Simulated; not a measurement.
# Bi4Se4, revPBE with spin-orbit coupling: a self-consistent calculation at fixed positions

Program: an electronic-structure code (development build), plane waves with its own PAW datasets. The cell is a known structure type with other elements put in, then strained and with its atoms displaced. It was generated, and needn't be a real material.

## Input

Lengths are in Å, energies in eV and positions fractional. Keys for the starting density, mixing and convergence are left out.

```yaml
crystal:
  lattice:
    - [-4.260362, 4.016399, 3.425379]
    - [4.36509, -4.11652, 3.660076]
    - [4.299597, 4.155755, -3.540089]
  atoms:
    - { symbol: Bi, position: [0.25864, 0.254547, 0.012749] }
    - { symbol: Bi, position: [0.719308, 0.773515, 0.997123] }
    - { symbol: Bi, position: [0.720645, 0.234339, 0.46836] }
    - { symbol: Bi, position: [0.21917, 0.748634, 0.495177] }
    - { symbol: Se, position: [0.694274, 0.20414, 0.840739] }
    - { symbol: Se, position: [0.23193, 0.33257, 0.506671] }
    - { symbol: Se, position: [0.335948, 0.87925, 0.206728] }
    - { symbol: Se, position: [0.807591, 0.686834, 0.496273] }
kpoints:
  mp_grid: { grid: [4, 3, 3], shift: [0.0, 0.5, 0.5] }
magnetization:
  noncollinear: true
  spin_orbit: true
scf:
  occupations: { method: fermi_dirac }
hamiltonian:
  pseudopotentials: { kind: paw_fr }
  xc: revpbe
basis:
  ecutwfc: 420
```

## Result

- Free energy: -71690.0570 eV per cell, -8961.2571 eV per atom (its zero depends on the PAW datasets)
- Energy extrapolated to zero smearing: -71689.9935 eV per cell
- Valence electrons: 124
- k-points at the start of the run: 19
- Spin: spinor wavefunctions, with every site's spin moment under 0.01 μB

Electrons near each atom are the smooth valence density's integral over a sphere (radii in Å: Bi 1.40, Se 1.40). The spheres may overlap, only waves up to 11 Å⁻¹ are summed, and the values aren't ionic charges.

| Atom | Electrons |
|---|---|
| Bi 1 | 12.67 |
| Bi 2 | 12.68 |
| Bi 3 | 13.00 |
| Bi 4 | 12.88 |
| Se 5 | 14.89 |
| Se 6 | 14.80 |
| Se 7 | 15.29 |
| Se 8 | 14.92 |

Long-wave Fourier components of the smooth valence density, as its integral over the cell times exp(-iG·r), in electrons:

| h k l | d, Å | Re | Im |
|---|---|---|---|
| 0 0 1 | 5.973 | -16.8 | -5.00 |
| 1 -1 0 | 5.914 | -6.42 | -5.60 |
| 0 1 0 | 5.561 | 4.27 | -3.18 |
| 0 1 -1 | 5.428 | -0.64 | 0.99 |
| 1 0 -1 | 5.406 | 6.82 | 1.54 |
| 1 0 0 | 5.277 | -8.20 | 0.15 |
| 1 -1 -1 | 4.331 | 14.5 | 2.94 |
| 1 -1 1 | 4.085 | 6.68 | 8.73 |
| 1 1 -1 | 3.541 | 9.87 | -11.5 |
| 1 -2 0 | 3.411 | -32.1 | -5.01 |
| 0 1 1 | 3.395 | 30.3 | -10.5 |
| 1 0 -2 | 3.360 | 31.5 | 3.59 |
| 1 -2 1 | 3.317 | 36.5 | 3.92 |
| 0 1 -2 | 3.304 | -31.0 | -0.15 |

This state isn't known to be the ground state.
